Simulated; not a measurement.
# OsO3Pb, r2SCAN +U with spin-orbit coupling: a self-consistent calculation at fixed positions

Program: an electronic-structure code (development build), plane waves with its own PAW datasets. The cell is a known structure type with other elements put in, at an estimated volume, with no exact symmetry. It was generated, and needn't be a real material.

## Input

Lengths are in Å, energies in eV and positions fractional. Keys for the starting density, mixing and convergence are left out.

```yaml
crystal:
  lattice:
    - [4.02540583, 0.0, 0.0]
    - [0.0, 4.02540583, 0.0]
    - [0.0, 0.0, 4.02540583]
  atoms:
    - { symbol: Os, position: [0.995111237, 0.994531582, 0.994382826] }
    - { symbol: O, position: [0.49714256, 0.004574167, 0.998924841] }
    - { symbol: O, position: [0.001427652, 0.496714255, 0.991896817] }
    - { symbol: O, position: [0.001997539, 0.004228904, 0.498474015] }
    - { symbol: Pb, position: [0.497347718, 0.495366603, 0.49696446] }
kpoints:
  mp_grid: { grid: [5, 5, 5], shift: [0.5, 0.5, 0.5] }
magnetization:
  noncollinear: true
  spin_orbit: true
scf:
  occupations: { method: gaussian, width: 0.0966 }
hamiltonian:
  pseudopotentials: { kind: paw_fr }
  xc: r2scan
  hubbard:
    projectors: all-electron-ortho-atomic
    sites: [{ species: Os, l: d, u: 3.17, j: 0.9 }]
basis:
  ecutwfc: 500
```

## Result

- Free energy: -24960.8482 eV per cell, -4992.1696 eV per atom (its zero depends on the PAW datasets)
- Energy extrapolated to zero smearing: -24960.8393 eV per cell
- Valence electrons: 48
- k-points at the start of the run: 63
- Spin: spinor wavefunctions, with every site's spin moment under 0.01 μB

Electrons near each atom are the smooth valence density's integral over a sphere (radii in Å: Os 1.40, O 0.95, Pb 1.40). The spheres may overlap, only waves up to 11 Å⁻¹ are summed, and the values aren't ionic charges.

| Atom | Electrons |
|---|---|
| Os 1 | 15.18 |
| O 2 | 5.73 |
| O 3 | 5.73 |
| O 4 | 5.73 |
| Pb 5 | 11.74 |

Eigenvalues of the Hubbard occupation matrices (spin and orbital together):

- Os 1 5d: 0.34 0.34 0.34 0.34 0.44 0.44 0.94 0.94 0.94 0.94

Long-wave Fourier components of the smooth valence density, as its integral over the cell times exp(-iG·r), in electrons:

| h k l | d, Å | Re | Im |
|---|---|---|---|
| 0 0 1 | 4.025 | 6.95 | 0.46 |
| 0 1 0 | 4.025 | 6.95 | -0.28 |
| 1 0 0 | 4.025 | 6.96 | -0.01 |
| 0 1 1 | 2.846 | 11.1 | 0.60 |
| 0 1 -1 | 2.846 | 11.1 | 0.20 |
| 1 0 1 | 2.846 | 11.1 | 0.90 |
| 1 0 -1 | 2.846 | 11.1 | -0.27 |
| 1 1 0 | 2.846 | 11.1 | 0.70 |
| 1 -1 0 | 2.846 | 11.1 | -0.13 |
| 1 1 1 | 2.324 | -9.77 | 0.22 |
| 1 1 -1 | 2.324 | -9.75 | 0.45 |
| 1 -1 1 | 2.324 | -9.75 | -0.18 |
| 1 -1 -1 | 2.324 | -9.74 | 0.04 |
| 0 0 2 | 2.013 | 18.6 | 0.94 |

A later search on this cell and these settings reached a lower state, so the state above isn't the ground state.
